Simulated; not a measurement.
# Ge2Zn2Na4, a composed functional: a self-consistent calculation at fixed positions

Program: an electronic-structure code (development build), plane waves with its own PAW datasets. The cell is strained, with displaced atoms. It was generated, and needn't be a real material.

## Input

Lengths are in Å, energies in eV and positions fractional. Keys for the starting density, mixing and convergence are left out.

```yaml
crystal:
  lattice:
    - [4.671874, 3.786965, -0.04271]
    - [4.706547, -3.829921, 0.021866]
    - [0.012472, 0.047869, -5.582734]
  atoms:
    - { symbol: Ge, position: [0.762199, 0.251576, 0.713108] }
    - { symbol: Ge, position: [0.246795, 0.741507, 0.308119] }
    - { symbol: Zn, position: [0.515688, 0.486417, 0.981392] }
    - { symbol: Zn, position: [0.473747, 0.478042, 0.517041] }
    - { symbol: Na, position: [0.294688, 0.067813, 0.794819] }
    - { symbol: Na, position: [0.698361, 0.97124, 0.226917] }
    - { symbol: Na, position: [0.037519, 0.271827, 0.214341] }
    - { symbol: Na, position: [0.988903, 0.656104, 0.76982] }
kpoints:
  mp_grid: { grid: [3, 3, 3], shift: [0.5, 0.0, 0.0] }
magnetization:
  spin_polarized: false
scf:
  occupations: { method: fermi_dirac }
  lower_state_search: "off"
hamiltonian:
  pseudopotentials: { kind: paw }
  xc: { exchange: { rpw86: 0.17, pbe: 0.83 }, correlation: pbe }
basis:
  ecutwfc: 420
```

## Result

- Free energy: -21200.8844 eV per cell, -2650.1106 eV per atom (its zero depends on the PAW datasets)
- Energy extrapolated to zero smearing: -21200.8699 eV per cell
- Valence electrons: 88
- k-points at the start of the run: 14
- Spin: not polarised

Electrons near each atom are the smooth valence density's integral over a sphere (radii in Å: Ge 1.40, Zn 1.40, Na 1.40). The spheres may overlap, only waves up to 11 Å⁻¹ are summed, and the values aren't ionic charges.

| Atom | Electrons |
|---|---|
| Ge 1 | 13.01 |
| Ge 2 | 12.93 |
| Zn 3 | 11.24 |
| Zn 4 | 11.50 |
| Na 5 | 8.23 |
| Na 6 | 8.20 |
| Na 7 | 8.22 |
| Na 8 | 8.26 |

Long-wave Fourier components of the smooth valence density, as its integral over the cell times exp(-iG·r), in electrons:

| h k l | d, Å | Re | Im |
|---|---|---|---|
| 0 1 0 | 5.939 | -12.5 | -5.56 |
| 1 0 0 | 5.886 | -9.03 | -2.15 |
| 0 0 1 | 5.582 | -1.22 | 2.76 |
| 1 1 0 | 4.689 | 27.4 | 2.57 |
| 0 1 -1 | 4.089 | -10.5 | 3.07 |
| 1 0 1 | 4.083 | -8.72 | 1.86 |
| 0 1 1 | 4.046 | 15.2 | -7.96 |
| 1 0 -1 | 4.018 | 11.1 | 3.55 |
| 1 -1 0 | 3.808 | -6.21 | 0.55 |
| 1 1 1 | 3.599 | -8.01 | -4.65 |
| 1 1 -1 | 3.582 | -9.34 | -3.87 |
| 1 -1 1 | 3.171 | 30.9 | -2.80 |
| 1 -1 -1 | 3.121 | -19.7 | -1.63 |
| 0 2 0 | 2.969 | -1.14 | -4.10 |

This state isn't known to be the ground state.
